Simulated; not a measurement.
# Cu2Cs2O4, r2SCAN: a self-consistent calculation at fixed positions

Program: an electronic-structure code (development build), plane waves with its own PAW datasets. The cell is a known structure type with other elements put in, at an estimated volume. It was generated, and needn't be a real material.

## Input

Lengths are in Å, energies in eV and positions fractional. Keys for the starting density, mixing and convergence are left out.

```yaml
crystal:
  lattice:
    - [3.81847327, 0.0, 0.0]
    - [-1.90923613, 3.30689725, 0.0]
    - [0.0, 0.0, 13.46276178]
  atoms:
    - { symbol: Cu, position: [0.3333, 0.6667, 0.25] }
    - { symbol: Cu, position: [0.6666, 0.3333, 0.75] }
    - { symbol: Cs, position: [0.0, 0.0, 0.0] }
    - { symbol: Cs, position: [0.0, 0.0, 0.5] }
    - { symbol: O, position: [0.3333, 0.6667, 0.08994] }
    - { symbol: O, position: [0.6666, 0.3333, 0.58994] }
    - { symbol: O, position: [0.3333, 0.6667, 0.41006] }
    - { symbol: O, position: [0.6667, 0.3334, 0.91006] }
kpoints:
  mp_grid: { grid: [5, 5, 2], shift: [0.0, 0.0, 0.0] }
magnetization:
  spin_polarized: false
scf:
  occupations: { method: fermi_dirac, width: 0.0251 }
  lower_state_search: "off"
hamiltonian:
  pseudopotentials: { kind: paw }
  xc: r2scan
basis:
  ecutwfc: 500
```

## Result

- Free energy: -26894.9340 eV per cell, -3361.8667 eV per atom (its zero depends on the PAW datasets)
- Energy extrapolated to zero smearing: -26894.9228 eV per cell
- Valence electrons: 80
- k-points at the start of the run: 26
- Spin: not polarised

Electrons near each atom are the smooth valence density's integral over a sphere (radii in Å: Cu 1.40, Cs 1.40, O 0.95). The spheres may overlap, only waves up to 11 Å⁻¹ are summed, and the values aren't ionic charges.

| Atom | Electrons |
|---|---|
| Cu 1 | 18.03 |
| Cu 2 | 18.03 |
| Cs 3 | 6.72 |
| Cs 4 | 6.72 |
| O 5 | 5.46 |
| O 6 | 5.45 |
| O 7 | 5.45 |
| O 8 | 5.46 |

Long-wave Fourier components of the smooth valence density, as the integral over the cell of the density times exp(-iG·r), in electrons:

| h k l | d, Å | Re | Im |
|---|---|---|---|
| 0 0 2 | 6.731 | -11.6 | 0.00 |
| 0 0 4 | 3.366 | 25.4 | 0.00 |
| 0 1 0 | 3.307 | -17.4 | 0.00 |
| 1 0 0 | 3.307 | -17.5 | -0.01 |
| 1 -1 0 | 3.307 | -17.5 | -0.01 |
| 0 1 1 | 3.211 | 34.5 | 0.00 |
| 0 1 -1 | 3.211 | -34.5 | 0.00 |
| 1 0 1 | 3.211 | -34.5 | -0.01 |
| 1 0 -1 | 3.211 | 34.5 | 0.01 |
| 1 -1 1 | 3.211 | 34.5 | 0.01 |
| 1 -1 -1 | 3.211 | -34.5 | -0.01 |
| 0 1 2 | 2.968 | 16.5 | 0.00 |
| 0 1 -2 | 2.968 | 16.5 | 0.00 |
| 1 0 2 | 2.968 | 16.5 | 0.01 |

This state isn't known to be the ground state.
